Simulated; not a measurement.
# Au2Nb2Te2, HSE06: a self-consistent calculation at fixed positions

Program: an electronic-structure code (development build), plane waves with its own PAW datasets. The cell is a known structure type with other elements put in, then strained and with its atoms displaced. It was generated, and needn't be a real material.

## Input

Lengths are in Å, energies in eV and positions fractional. Keys for the starting density, mixing and convergence are left out.

```yaml
crystal:
  lattice:
    - [2.143657, 3.833054, 0.057528]
    - [-2.032197, 3.768703, -0.02868]
    - [0.180803, 0.034931, 8.748322]
  atoms:
    - { symbol: Au, position: [0.351166, 0.304269, 0.235375], spin: 0.0 }
    - { symbol: Au, position: [0.652597, 0.645986, 0.743918], spin: 0.0 }
    - { symbol: Nb, position: [0.958279, 0.077158, 0.994047], spin: 1.0 }
    - { symbol: Nb, position: [0.986163, 0.968897, 0.508687], spin: -1.0 }
    - { symbol: Te, position: [0.343549, 0.323878, 0.77947], spin: 0.0 }
    - { symbol: Te, position: [0.606085, 0.69007, 0.265936], spin: 0.0 }
kpoints:
  mp_grid: { grid: [5, 5, 2], shift: [0, 0, 0] }
magnetization:
  spin_polarized: true
scf:
  occupations: { method: gaussian, width: 0.0762 }
hamiltonian:
  pseudopotentials: { kind: paw }
  xc: hse06
basis:
  ecutwfc: 420
```

## Result

- Free energy: -49375.8202 eV per cell, -8229.3034 eV per atom (its zero depends on the PAW datasets)
- Energy extrapolated to zero smearing: -49375.8179 eV per cell
- Valence electrons: 96
- k-points at the start of the run: 26
- Spin: collinear
- Total spin moment of the cell: about 0.0 μB

Electrons near each atom are the smooth valence density's integral over a sphere (radii in Å: Au 1.40, Nb 1.40, Te 1.40). The spheres may overlap, only waves up to 11 Å⁻¹ are summed, and the values aren't ionic charges. The spin moments are the program's own, from other spheres that don't overlap.

| Atom | Electrons | Spin moment, μB |
|---|---|---|
| Au 1 | 18.32 | 0.00 |
| Au 2 | 18.25 | 0.05 |
| Nb 3 | 11.08 | 2.18 |
| Nb 4 | 11.01 | -2.26 |
| Te 5 | 14.43 | 0.00 |
| Te 6 | 14.53 | 0.01 |

Long-wave Fourier components of the smooth valence density, as its integral over the cell times exp(-iG·r), in electrons:

| h k l | d, Å | Re | Im |
|---|---|---|---|
| 0 0 1 | 8.743 | 2.22 | 0.98 |
| 0 0 2 | 4.371 | -34.0 | 2.56 |
| 1 1 0 | 3.800 | -4.49 | -2.30 |
| 1 0 0 | 3.704 | -14.6 | 0.73 |
| 0 1 0 | 3.612 | -6.51 | -3.84 |
| 1 1 1 | 3.493 | 3.31 | 2.26 |
| 1 1 -1 | 3.476 | -5.40 | -1.68 |
| 1 0 1 | 3.460 | -7.22 | 1.15 |
| 0 1 -1 | 3.377 | 2.43 | -5.62 |
| 1 0 -1 | 3.363 | 5.31 | -5.61 |
| 0 1 1 | 3.301 | -4.91 | -12.7 |
| 0 0 3 | 2.914 | -3.83 | 2.53 |
| 1 0 2 | 2.883 | 37.9 | 1.75 |
| 1 1 2 | 2.877 | 28.7 | 2.17 |

This state isn't known to be the ground state.
